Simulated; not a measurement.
# BeCo, HSE06: a self-consistent calculation at fixed positions

Program: an electronic-structure code (development build), plane waves with its own PAW datasets. The cell is a known structure type with other elements put in, at an estimated volume. It was generated, and needn't be a real material.

## Input

Lengths are in Å, energies in eV and positions fractional. Keys for the starting density, mixing and convergence are left out.

```yaml
crystal:
  lattice:
    - [2.630624, 0.0, 0.0]
    - [0.0, 2.630624, 0.0]
    - [0.0, 0.0, 2.630624]
  atoms:
    - { symbol: Be, position: [0.0, 0.0, 0.0], spin: 0.0 }
    - { symbol: Co, position: [0.5, 0.5, 0.5], spin: 3.0 }
kpoints:
  mp_grid: { grid: [7, 7, 7], shift: [0, 0, 0] }
magnetization:
  spin_polarized: true
scf:
  occupations: { method: gaussian, width: 0.0357 }
hamiltonian:
  pseudopotentials: { kind: paw }
  xc: hse06
basis:
  ecutwfc: 420
```

## Result

- Free energy: -5217.2539 eV per cell, -2608.6270 eV per atom (its zero depends on the PAW datasets)
- Energy extrapolated to zero smearing: -5217.2538 eV per cell
- Valence electrons: 19
- k-points at the start of the run: 20
- Spin: collinear
- Total spin moment of the cell: about 1.2 μB

Electrons near each atom are the smooth valence density's integral over a sphere (radii in Å: Be 1.31, Co 1.39). The spheres may overlap, only waves up to 11 Å⁻¹ are summed, and the values aren't ionic charges. The spin moments are the program's own, from other spheres that don't overlap.

| Atom | Electrons | Spin moment, μB |
|---|---|---|
| Be 1 | 2.43 | -0.10 |
| Co 2 | 17.19 | 1.36 |

Long-wave Fourier components of the smooth valence density, as its integral over the cell times exp(-iG·r), in electrons:

| h k l | d, Å | Re | Im |
|---|---|---|---|
| 0 0 1 | 2.631 | -11.3 | 0.00 |
| 0 1 0 | 2.631 | -11.3 | 0.00 |
| 1 0 0 | 2.631 | -11.3 | 0.00 |
| 0 1 1 | 1.860 | 8.92 | 0.00 |
| 0 1 -1 | 1.860 | 8.92 | 0.00 |
| 1 0 1 | 1.860 | 8.91 | 0.00 |
| 1 0 -1 | 1.860 | 8.91 | 0.00 |
| 1 1 0 | 1.860 | 8.97 | 0.00 |
| 1 -1 0 | 1.860 | 8.97 | 0.00 |
| 1 1 1 | 1.519 | -7.28 | 0.00 |
| 1 1 -1 | 1.519 | -7.28 | 0.00 |
| 1 -1 1 | 1.519 | -7.28 | 0.00 |
| 1 -1 -1 | 1.519 | -7.28 | 0.00 |
| 0 0 2 | 1.315 | 5.71 | 0.00 |

This state isn't known to be the ground state.
